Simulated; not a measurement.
# S8Mg8, r2SCAN: a self-consistent calculation at fixed positions

Program: an electronic-structure code (development build), plane waves with its own PAW datasets. The cell is a known structure type with other elements put in, at an estimated volume. It was generated, and needn't be a real material.

## Input

Lengths are in Å, energies in eV and positions fractional. Keys for the starting density, mixing and convergence are left out.

```yaml
crystal:
  lattice:
    - [7.835583, 0.0, 0.0]
    - [-1.402867, 6.130136, 0.0]
    - [-0.014659, -1.648502, 6.247882]
  atoms:
    - { symbol: S, position: [0.19346, 0.50486, 0.50438] }
    - { symbol: S, position: [0.80654, 0.49514, 0.49562] }
    - { symbol: Mg, position: [0.17132, 0.80236, 0.34297] }
    - { symbol: Mg, position: [0.82868, 0.19764, 0.65703] }
    - { symbol: S, position: [0.28874, 0.7728, 0.81519] }
    - { symbol: S, position: [0.71126, 0.2272, 0.18481] }
    - { symbol: Mg, position: [0.06734, 0.20027, 0.18989] }
    - { symbol: Mg, position: [0.93266, 0.79973, 0.81011] }
    - { symbol: Mg, position: [0.46158, 0.21294, 0.68258] }
    - { symbol: Mg, position: [0.53842, 0.78706, 0.31742] }
    - { symbol: S, position: [0.19005, 0.23142, 0.68554] }
    - { symbol: S, position: [0.80995, 0.76858, 0.31446] }
    - { symbol: S, position: [0.20012, 0.50105, 0.97882] }
    - { symbol: S, position: [0.79988, 0.49895, 0.02118] }
    - { symbol: Mg, position: [0.5667, 0.78853, 0.81927] }
    - { symbol: Mg, position: [0.4333, 0.21147, 0.18073] }
kpoints:
  mp_grid: { grid: [3, 3, 3], shift: [0.5, 0.5, 0.0] }
magnetization:
  spin_polarized: false
scf:
  occupations: { method: fermi_dirac, width: 0.0681 }
  lower_state_search: "off"
hamiltonian:
  pseudopotentials: { kind: paw }
  xc: r2scan
basis:
  ecutwfc: 500
```

## Result

- Free energy: -22654.3104 eV per cell, -1415.8944 eV per atom (its zero depends on the PAW datasets)
- Energy extrapolated to zero smearing: -22654.2488 eV per cell
- Valence electrons: 128
- k-points at the start of the run: 14
- Spin: not polarised

Electrons near each atom are the smooth valence density's integral over a sphere (radii in Å: S 1.32, Mg 1.40). The spheres may overlap, only waves up to 11 Å⁻¹ are summed, and the values aren't ionic charges.

| Atom | Electrons |
|---|---|
| S 1 | 5.53 |
| S 2 | 5.53 |
| Mg 3 | 8.95 |
| Mg 4 | 8.95 |
| S 5 | 5.56 |
| S 6 | 5.56 |
| Mg 7 | 8.95 |
| Mg 8 | 8.95 |
| Mg 9 | 9.10 |
| Mg 10 | 9.10 |
| S 11 | 5.58 |
| S 12 | 5.58 |
| S 13 | 5.51 |
| S 14 | 5.51 |
| Mg 15 | 9.09 |
| Mg 16 | 9.09 |

Long-wave Fourier components of the smooth valence density, as its integral over the cell times exp(-iG·r), in electrons:

| h k l | d, Å | Re | Im |
|---|---|---|---|
| 1 0 0 | 7.624 | -0.95 | 0.00 |
| 0 0 1 | 6.248 | -3.17 | 0.00 |
| 0 1 0 | 5.927 | 2.81 | 0.00 |
| 1 -1 0 | 5.311 | -3.79 | 0.00 |
| 1 0 -1 | 4.984 | 3.83 | 0.00 |
| 0 1 -1 | 4.981 | 0.72 | 0.00 |
| 1 0 1 | 4.694 | -5.95 | 0.00 |
| 1 -1 1 | 4.479 | 3.30 | 0.00 |
| 1 1 0 | 4.230 | -8.08 | 0.00 |
| 1 1 -1 | 3.917 | 4.31 | 0.00 |
| 0 1 1 | 3.839 | -2.04 | 0.00 |
| 2 0 0 | 3.812 | 2.60 | 0.00 |
| 1 -1 -1 | 3.720 | 7.52 | 0.00 |
| 2 -1 0 | 3.607 | 3.92 | 0.00 |

This state isn't known to be the ground state.
